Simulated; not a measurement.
# Li3Sn3, r2SCAN: a self-consistent calculation at fixed positions

Program: an electronic-structure code (development build), plane waves with its own PAW datasets. The cell is strained, with displaced atoms. It was generated, and needn't be a real material.

## Input

Lengths are in Å, energies in eV and positions fractional. Keys for the starting density, mixing and convergence are left out.

```yaml
crystal:
  lattice:
    - [5.072197, -0.133254, 0.007285]
    - [-0.081963, 3.217544, -0.047128]
    - [-1.89072, -0.061104, 7.445402]
  atoms:
    - { symbol: Li, position: [0.248485, 0.341531, 0.362804] }
    - { symbol: Li, position: [0.719215, 0.468909, 0.638042] }
    - { symbol: Sn, position: [0.225594, 0.056287, 0.696363] }
    - { symbol: Sn, position: [0.720353, 0.935345, 0.335983] }
    - { symbol: Li, position: [0.512423, 0.530612, 0.024084] }
    - { symbol: Sn, position: [0.015872, 0.064347, 0.986942] }
kpoints:
  mp_grid: { grid: [4, 6, 3], shift: [0.0, 0.0, 0.5] }
magnetization:
  spin_polarized: false
scf:
  occupations: { method: fermi_dirac, width: 0.0641 }
  lower_state_search: "off"
hamiltonian:
  pseudopotentials: { kind: paw }
  xc: r2scan
basis:
  ecutwfc: 500
```

## Result

- Free energy: -18732.5915 eV per cell, -3122.0986 eV per atom (its zero depends on the PAW datasets)
- Energy extrapolated to zero smearing: -18732.5740 eV per cell
- Valence electrons: 51
- k-points at the start of the run: 38
- Spin: not polarised

Electrons near each atom are the smooth valence density's integral over a sphere (radii in Å: Li 1.40, Sn 1.40). The spheres may overlap, only waves up to 11 Å⁻¹ are summed, and the values aren't ionic charges.

| Atom | Electrons |
|---|---|
| Li 1 | 2.67 |
| Li 2 | 2.70 |
| Sn 3 | 12.30 |
| Sn 4 | 12.26 |
| Li 5 | 2.71 |
| Sn 6 | 12.28 |

Long-wave Fourier components of the smooth valence density, as the integral over the cell of the density times exp(-iG·r), in electrons:

| h k l | d, Å | Re | Im |
|---|---|---|---|
| 0 0 1 | 7.446 | 1.08 | 1.70 |
| 1 0 0 | 4.912 | 7.91 | -1.00 |
| 1 0 -1 | 4.660 | -6.65 | -6.98 |
| 0 0 2 | 3.723 | -1.22 | 3.40 |
| 1 0 1 | 3.703 | 22.2 | 1.20 |
| 1 0 -2 | 3.396 | 16.1 | 1.91 |
| 0 1 0 | 3.213 | 19.3 | -4.63 |
| 0 1 -1 | 2.982 | -3.74 | -3.38 |
| 0 1 1 | 2.919 | 5.81 | -1.20 |
| 1 -1 0 | 2.763 | 15.7 | 2.42 |
| 1 -1 -1 | 2.691 | -8.34 | 0.14 |
| 1 0 2 | 2.668 | -2.00 | 1.78 |
| 1 1 0 | 2.621 | 1.64 | -5.68 |
| 1 1 -1 | 2.602 | -2.84 | -8.07 |

This state isn't known to be the ground state.
